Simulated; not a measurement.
# Ca4Si6Cd2, PBE: a self-consistent calculation at fixed positions

Program: an electronic-structure code (development build), plane waves with its own PAW datasets. The cell is a known structure type with other elements put in, at an estimated volume. It was generated, and needn't be a real material.

## Input

Lengths are in Å, energies in eV and positions fractional. Keys for the starting density, mixing and convergence are left out.

```yaml
crystal:
  lattice:
    - [-4.250964, 7.357261, 0.0]
    - [4.250964, 0.0, 4.420185]
    - [4.250964, 7.357261, 0.0]
  atoms:
    - { symbol: Ca, position: [0.24885, 0.4977, 0.75115] }
    - { symbol: Ca, position: [0.75115, 0.5023, 0.24885] }
    - { symbol: Ca, position: [0.25, 0.5, 0.25] }
    - { symbol: Ca, position: [0.75, 0.5, 0.75] }
    - { symbol: Si, position: [0.83667, 0.0, 0.32473] }
    - { symbol: Si, position: [0.16333, 0.0, 0.67527] }
    - { symbol: Si, position: [0.67527, 0.0, 0.16333] }
    - { symbol: Si, position: [0.32473, 0.0, 0.83667] }
    - { symbol: Si, position: [0.1618, 0.0, 0.1618] }
    - { symbol: Si, position: [0.8382, 0.0, 0.8382] }
    - { symbol: Cd, position: [0.66668, 0.0, 0.66668] }
    - { symbol: Cd, position: [0.33332, 0.0, 0.33332] }
kpoints:
  mp_grid: { grid: [3, 4, 3], shift: [0.0, 0.0, 0.0] }
magnetization:
  spin_polarized: false
scf:
  occupations: { method: tetrahedron }
  lower_state_search: "off"
hamiltonian:
  pseudopotentials: { kind: paw }
  xc: pbe
basis:
  ecutwfc: 420
```

## Result

- Free energy: -27595.2725 eV per cell, -2299.6060 eV per atom (its zero depends on the PAW datasets)
- Valence electrons: 104
- k-points at the start of the run: 14
- Spin: not polarised

Electrons near each atom are the smooth valence density's integral over a sphere (radii in Å: Ca 1.40, Si 1.40, Cd 1.40). The spheres may overlap, only waves up to 11 Å⁻¹ are summed, and the values aren't ionic charges.

| Atom | Electrons |
|---|---|
| Ca 1 | 8.41 |
| Ca 2 | 8.41 |
| Ca 3 | 8.40 |
| Ca 4 | 8.40 |
| Si 5 | 3.38 |
| Si 6 | 3.38 |
| Si 7 | 3.38 |
| Si 8 | 3.38 |
| Si 9 | 3.37 |
| Si 10 | 3.37 |
| Cd 11 | 19.00 |
| Cd 12 | 19.00 |

Long-wave Fourier components of the smooth valence density, as its integral over the cell times exp(-iG·r), in electrons:

| h k l | d, Å | Re | Im |
|---|---|---|---|
| 1 0 1 | 7.357 | -14.5 | 0.00 |
| 0 0 1 | 5.657 | -14.2 | 0.00 |
| 0 1 1 | 5.657 | -14.1 | 0.00 |
| 1 0 0 | 5.657 | -14.2 | 0.00 |
| 1 -1 0 | 5.657 | -14.1 | 0.00 |
| 0 1 0 | 4.420 | 17.0 | 0.00 |
| 1 -1 -1 | 4.251 | 28.0 | 0.00 |
| 1 0 2 | 3.829 | 27.3 | 0.00 |
| 1 1 2 | 3.829 | 27.3 | 0.00 |
| 2 0 1 | 3.829 | 27.3 | 0.00 |
| 2 -1 1 | 3.829 | 27.3 | 0.00 |
| 1 1 1 | 3.789 | -13.2 | 0.00 |
| 1 -1 1 | 3.789 | -13.2 | 0.00 |
| 0 1 2 | 3.681 | 5.50 | 0.00 |

This state isn't known to be the ground state.
